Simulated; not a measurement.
# Cl6HfTe4, r2SCAN: a self-consistent calculation at fixed positions

Program: an electronic-structure code (development build), plane waves with its own PAW datasets. The cell is strained, with displaced atoms. It was generated, and needn't be a real material.

## Input

Lengths are in Å, energies in eV and positions fractional. Keys for the starting density, mixing and convergence are left out.

```yaml
crystal:
  lattice:
    - [7.015452, 0.209686, 0.003115]
    - [0.859116, 7.03043, 0.09196]
    - [2.079384, 2.232005, 7.650742]
  atoms:
    - { symbol: Cl, position: [0.126167, 0.657355, 0.092861] }
    - { symbol: Cl, position: [0.877133, 0.34799, 0.889999] }
    - { symbol: Hf, position: [0.00429, 0.000226, 0.98169] }
    - { symbol: Cl, position: [0.192692, 0.042296, 0.692947] }
    - { symbol: Cl, position: [0.791231, 0.970052, 0.313156] }
    - { symbol: Cl, position: [0.275743, 0.140786, 0.080304] }
    - { symbol: Cl, position: [0.730666, 0.885115, 0.907457] }
    - { symbol: Te, position: [0.501119, 0.408472, 0.28281] }
    - { symbol: Te, position: [0.482384, 0.566115, 0.734996] }
    - { symbol: Te, position: [0.270882, 0.689037, 0.453485] }
    - { symbol: Te, position: [0.713264, 0.322811, 0.544991] }
kpoints:
  mp_grid: { grid: [3, 3, 3], shift: [0.5, 0.0, 0.0] }
magnetization:
  spin_polarized: false
scf:
  occupations: { method: fermi_dirac }
  lower_state_search: "off"
hamiltonian:
  pseudopotentials: { kind: paw }
  xc: r2scan
basis:
  ecutwfc: 500
```

## Result

- Free energy: -50225.1625 eV per cell, -4565.9239 eV per atom (its zero depends on the PAW datasets)
- Energy extrapolated to zero smearing: -50225.1572 eV per cell
- Valence electrons: 132
- k-points at the start of the run: 14
- Spin: not polarised

Electrons near each atom are the smooth valence density's integral over a sphere (radii in Å: Cl 1.28, Hf 1.40, Te 1.40). The spheres may overlap, only waves up to 11 Å⁻¹ are summed, and the values aren't ionic charges.

| Atom | Electrons |
|---|---|
| Cl 1 | 6.25 |
| Cl 2 | 6.25 |
| Hf 3 | 23.81 |
| Cl 4 | 6.28 |
| Cl 5 | 6.18 |
| Cl 6 | 6.17 |
| Cl 7 | 6.22 |
| Te 8 | 13.86 |
| Te 9 | 13.86 |
| Te 10 | 13.85 |
| Te 11 | 13.90 |

Long-wave Fourier components of the smooth valence density, as its integral over the cell times exp(-iG·r), in electrons:

| h k l | d, Å | Re | Im |
|---|---|---|---|
| 0 0 1 | 7.621 | 8.22 | 3.84 |
| 1 0 0 | 6.756 | 1.19 | -2.14 |
| 0 1 0 | 6.711 | 1.14 | -2.62 |
| 0 1 1 | 5.948 | 32.5 | 1.69 |
| 1 0 1 | 5.746 | 28.7 | 2.02 |
| 1 1 1 | 5.131 | 13.6 | 2.86 |
| 1 1 0 | 4.953 | 62.7 | 3.59 |
| 1 -1 0 | 4.590 | 23.4 | -2.00 |
| 1 0 -1 | 4.566 | 38.1 | -3.95 |
| 0 1 -1 | 4.447 | 32.7 | -1.00 |
| 1 -1 -1 | 4.004 | 36.0 | -1.95 |
| 1 -1 1 | 3.864 | 24.7 | 4.86 |
| 0 1 2 | 3.813 | 17.1 | 5.50 |
| 0 0 2 | 3.810 | 16.9 | 7.93 |

This state isn't known to be the ground state.
